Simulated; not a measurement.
# Pt4Sb8, r2SCAN: a self-consistent calculation at fixed positions

Program: an electronic-structure code (development build), plane waves with its own PAW datasets. The cell is a known structure type with other elements put in, at an estimated volume, with no exact symmetry. It was generated, and needn't be a real material.

## Input

Lengths are in Å, energies in eV and positions fractional. Keys for the starting density, mixing and convergence are left out.

```yaml
crystal:
  lattice:
    - [6.30780651, -0.06281308, -0.03278752]
    - [-0.06281308, 6.52095623, 0.100854]
    - [-0.03278752, 0.100854, 6.20277027]
  atoms:
    - { symbol: Pt, position: [0.009578, 0.05991, 0.999542] }
    - { symbol: Pt, position: [0.496691, 0.989437, 0.513352] }
    - { symbol: Pt, position: [0.500797, 0.480809, 0.015211] }
    - { symbol: Pt, position: [0.992532, 0.467307, 0.478371] }
    - { symbol: Sb, position: [0.361507, 0.328223, 0.389683] }
    - { symbol: Sb, position: [0.096547, 0.572095, 0.912282] }
    - { symbol: Sb, position: [0.889078, 0.115225, 0.654691] }
    - { symbol: Sb, position: [0.5931, 0.854355, 0.130026] }
    - { symbol: Sb, position: [0.58493, 0.630523, 0.613481] }
    - { symbol: Sb, position: [0.888821, 0.375973, 0.141678] }
    - { symbol: Sb, position: [0.110773, 0.865975, 0.404155] }
    - { symbol: Sb, position: [0.384753, 0.081033, 0.904609] }
kpoints:
  mp_grid: { grid: [3, 3, 3], shift: [0.0, 0.0, 0.5] }
magnetization:
  spin_polarized: false
scf:
  occupations: { method: fermi_dirac }
  lower_state_search: "off"
hamiltonian:
  pseudopotentials: { kind: paw }
  xc: r2scan
basis:
  ecutwfc: 500
```

## Result

- Free energy: -102138.8005 eV per cell, -8511.5667 eV per atom (its zero depends on the PAW datasets)
- Energy extrapolated to zero smearing: -102138.7663 eV per cell
- Valence electrons: 192
- k-points at the start of the run: 14
- Spin: not polarised

Electrons near each atom are the smooth valence density's integral over a sphere (radii in Å: Pt 1.40, Sb 1.40). The spheres may overlap, only waves up to 11 Å⁻¹ are summed, and the values aren't ionic charges.

| Atom | Electrons |
|---|---|
| Pt 1 | 17.52 |
| Pt 2 | 17.43 |
| Pt 3 | 17.20 |
| Pt 4 | 17.42 |
| Sb 5 | 13.36 |
| Sb 6 | 13.41 |
| Sb 7 | 13.53 |
| Sb 8 | 13.40 |
| Sb 9 | 13.26 |
| Sb 10 | 13.94 |
| Sb 11 | 13.23 |
| Sb 12 | 13.51 |

Long-wave Fourier components of the smooth valence density, as its integral over the cell times exp(-iG·r), in electrons:

| h k l | d, Å | Re | Im |
|---|---|---|---|
| 0 1 0 | 6.518 | 0.98 | -10.4 |
| 1 0 0 | 6.307 | 0.39 | -4.23 |
| 0 0 1 | 6.200 | 1.16 | -4.15 |
| 1 -1 0 | 4.577 | -3.70 | 9.63 |
| 0 1 1 | 4.565 | -3.69 | 1.56 |
| 1 1 0 | 4.489 | -8.55 | -15.9 |
| 1 0 -1 | 4.444 | 2.44 | 1.15 |
| 0 1 -1 | 4.423 | -2.52 | -12.5 |
| 1 0 1 | 4.399 | -0.45 | -0.74 |
| 1 -1 -1 | 3.735 | 20.0 | 1.04 |
| 1 1 1 | 3.662 | 16.0 | 2.19 |
| 1 -1 1 | 3.631 | 10.5 | 4.66 |
| 1 1 -1 | 3.611 | 16.4 | -8.87 |
| 0 2 0 | 3.259 | 45.0 | 2.58 |

This state isn't known to be the ground state.
